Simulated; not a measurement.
# SnMnCo2, PBE0: a self-consistent calculation at fixed positions

Program: an electronic-structure code (development build), plane waves with its own PAW datasets. The cell is a known structure type with other elements put in, at an estimated volume. It was generated, and needn't be a real material.

## Input

Lengths are in Å, energies in eV and positions fractional. Keys for the starting density, mixing and convergence are left out.

```yaml
crystal:
  lattice:
    - [0.0, 3.014043, 3.014043]
    - [3.014043, 0.0, 3.014043]
    - [3.014043, 3.014043, 0.0]
  atoms:
    - { symbol: Sn, position: [0.5, 0.5, 0.5] }
    - { symbol: Mn, position: [0.0, 0.0, 0.0] }
    - { symbol: Co, position: [0.25, 0.25, 0.25] }
    - { symbol: Co, position: [0.75, 0.75, 0.75] }
kpoints:
  mp_grid: { grid: [3, 3, 3], shift: [0, 0, 0] }
magnetization:
  spin_polarized: false
scf:
  occupations: { method: fermi_dirac }
hamiltonian:
  pseudopotentials: { kind: paw }
  xc: pbe0
basis:
  ecutwfc: 420
```

## Result

The hybrid ran on the mesh above. Its free energy and density were then corrected to a 5×5×5 mesh, by adding the change that a PBE run showed between the two meshes.

- Free energy: -20169.4403 eV per cell, -5042.3601 eV per atom (its zero depends on the PAW datasets)
- Valence electrons: 63
- k-points at the start of the run: 4
- Spin: not polarised

Electrons near each atom are the smooth valence density's integral over a sphere (radii in Å: Sn 1.40, Mn 1.40, Co 1.39). The spheres may overlap, only waves up to 11 Å⁻¹ are summed, and the values aren't ionic charges.

| Atom | Electrons |
|---|---|
| Sn 1 | 12.60 |
| Mn 2 | 14.50 |
| Co 3 | 16.89 |
| Co 4 | 16.89 |

Long-wave Fourier components of the smooth valence density, as its integral over the cell times exp(-iG·r), in electrons:

| h k l | d, Å | Re | Im |
|---|---|---|---|
| 0 0 1 | 3.480 | 2.12 | 0.00 |
| 0 1 0 | 3.480 | 2.12 | 0.00 |
| 1 0 0 | 3.480 | 2.12 | 0.00 |
| 1 1 1 | 3.480 | 2.12 | 0.00 |
| 0 1 1 | 3.014 | -6.87 | 0.00 |
| 1 0 1 | 3.014 | -6.87 | 0.00 |
| 1 1 0 | 3.014 | -6.87 | 0.00 |
| 1 2 1 | 2.131 | 33.9 | 0.00 |
| 2 1 1 | 2.131 | 33.9 | 0.00 |
| 0 1 -1 | 2.131 | 33.9 | 0.00 |
| 1 0 -1 | 2.131 | 33.9 | 0.00 |
| 1 1 2 | 2.131 | 33.9 | 0.00 |
| 1 -1 0 | 2.131 | 33.9 | 0.00 |
| 0 1 2 | 1.817 | 2.16 | 0.00 |

This state isn't known to be the ground state.
